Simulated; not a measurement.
# Be2C, PBE: a self-consistent calculation at fixed positions

Program: an electronic-structure code (development build), plane waves with its own PAW datasets. The cell is disordered. It was generated, and needn't be a real material.

## Input

Lengths are in Å, energies in eV and positions fractional. Keys for the starting density, mixing and convergence are left out.

```yaml
crystal:
  lattice:
    - [2.928147, 0.542501, 0.523355]
    - [-0.316849, 3.148981, -0.160124]
    - [0.392743, 0.284635, 2.463076]
  atoms:
    - { symbol: Be, position: [0.060829, 0.230602, 0.652197] }
    - { symbol: Be, position: [0.922589, 0.718262, 0.216516] }
    - { symbol: C, position: [0.500726, 0.952623, 0.903473] }
kpoints:
  mp_grid: { grid: [6, 6, 7], shift: [0.0, 0.5, 0.5] }
magnetization:
  spin_polarized: false
scf:
  occupations: { method: fermi_dirac }
  lower_state_search: "off"
hamiltonian:
  pseudopotentials: { kind: paw }
  xc: pbe
basis:
  ecutwfc: 420
```

## Result

- Free energy: -433.8423 eV per cell, -144.6141 eV per atom (its zero depends on the PAW datasets)
- Energy extrapolated to zero smearing: -433.8300 eV per cell
- Valence electrons: 8
- k-points at the start of the run: 126
- Spin: not polarised

Electrons near each atom are the smooth valence density's integral over a sphere (radii in Å: Be 1.31, C 1.06). The spheres may overlap, only waves up to 11 Å⁻¹ are summed, and the values aren't ionic charges.

| Atom | Electrons |
|---|---|
| Be 1 | 2.76 |
| Be 2 | 2.94 |
| C 3 | 3.85 |

Long-wave Fourier components of the smooth valence density, as its integral over the cell times exp(-iG·r), in electrons:

| h k l | d, Å | Re | Im |
|---|---|---|---|
| 0 1 0 | 3.160 | 2.36 | 0.74 |
| 1 0 0 | 2.837 | -1.31 | 0.07 |
| 0 0 1 | 2.359 | 1.40 | 0.97 |
| 1 0 1 | 2.222 | -1.19 | -0.86 |
| 1 1 0 | 2.177 | -1.47 | -0.42 |
| 1 -1 0 | 2.050 | -1.13 | 0.36 |
| 0 1 1 | 1.912 | 0.78 | 0.94 |
| 1 1 1 | 1.880 | -0.56 | -0.74 |
| 0 1 -1 | 1.869 | 0.89 | -0.31 |
| 1 -1 1 | 1.761 | -0.65 | -0.21 |
| 0 2 0 | 1.580 | 0.56 | 0.34 |
| 1 0 -1 | 1.570 | -0.33 | 0.24 |
| 2 0 1 | 1.453 | 0.11 | 0.08 |
| 2 0 0 | 1.418 | 0.11 | -0.02 |

This state isn't known to be the ground state.
